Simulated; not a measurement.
# MgCl2O2H4, PBE: a self-consistent calculation at fixed positions

Program: an electronic-structure code (development build), plane waves with its own PAW datasets. The cell comes from a database entry, at a slightly scaled volume.

## Input

Lengths are in Å, energies in eV and positions fractional. Keys for the starting density, mixing and convergence are left out.

```yaml
crystal:
  lattice:
    - [3.660039, 4.235125, 0.0]
    - [3.660039, -4.235125, 0.0]
    - [0.562979, 0.0, -3.570651]
  atoms:
    - { symbol: Mg, position: [0.0, 0.0, 0.0] }
    - { symbol: Cl, position: [0.2441, 0.2441, 0.4297] }
    - { symbol: Cl, position: [0.7559, 0.7559, 0.5703] }
    - { symbol: O, position: [0.2363, 0.7637, 0.0] }
    - { symbol: O, position: [0.7637, 0.2363, 0.0] }
    - { symbol: H, position: [0.390414, 0.770499, 0.852232] }
    - { symbol: H, position: [0.229501, 0.609586, 0.147768] }
    - { symbol: H, position: [0.609586, 0.229501, 0.147768] }
    - { symbol: H, position: [0.770499, 0.390414, 0.852232] }
kpoints:
  mp_grid: { grid: [4, 4, 5], shift: [0.5, 0.5, 0.5] }
magnetization:
  spin_polarized: false
scf:
  occupations: { method: fermi_dirac }
  lower_state_search: "off"
hamiltonian:
  pseudopotentials: { kind: paw }
  xc: pbe
basis:
  ecutwfc: 420
```

## Result

- Free energy: -5288.1451 eV per cell, -587.5717 eV per atom (its zero depends on the PAW datasets)
- Energy extrapolated to zero smearing: -5288.1451 eV per cell
- Valence electrons: 40
- k-points at the start of the run: 26
- Spin: not polarised

Electrons near each atom are the smooth valence density's integral over a sphere (radii in Å: Mg 1.40, Cl 1.28, O 0.95, H 0.66). The spheres may overlap, only waves up to 11 Å⁻¹ are summed, and the values aren't ionic charges.

| Atom | Electrons |
|---|---|
| Mg 1 | 9.30 |
| Cl 2 | 6.28 |
| Cl 3 | 6.28 |
| O 4 | 6.06 |
| O 5 | 6.06 |
| H 6 | 1.06 |
| H 7 | 1.06 |
| H 8 | 1.06 |
| H 9 | 1.06 |

Long-wave Fourier components of the smooth valence density, as its integral over the cell times exp(-iG·r), in electrons:

| h k l | d, Å | Re | Im |
|---|---|---|---|
| 0 1 0 | 5.499 | 9.04 | 0.00 |
| 1 0 0 | 5.499 | 9.04 | 0.00 |
| 1 -1 0 | 4.235 | 5.70 | 0.00 |
| 1 1 0 | 3.615 | 9.99 | 0.00 |
| 0 0 1 | 3.571 | 10.9 | 0.00 |
| 0 1 1 | 3.171 | 3.79 | 0.00 |
| 1 0 1 | 3.171 | 3.79 | 0.00 |
| 0 1 -1 | 2.845 | 10.2 | 0.00 |
| 1 0 -1 | 2.845 | 10.2 | 0.00 |
| 1 1 1 | 2.765 | 22.5 | 0.00 |
| 0 2 0 | 2.750 | -8.54 | 0.00 |
| 2 0 0 | 2.750 | -8.54 | 0.00 |
| 1 -1 1 | 2.730 | -7.94 | 0.00 |
| 1 -1 -1 | 2.730 | -7.94 | 0.00 |

This state isn't known to be the ground state.
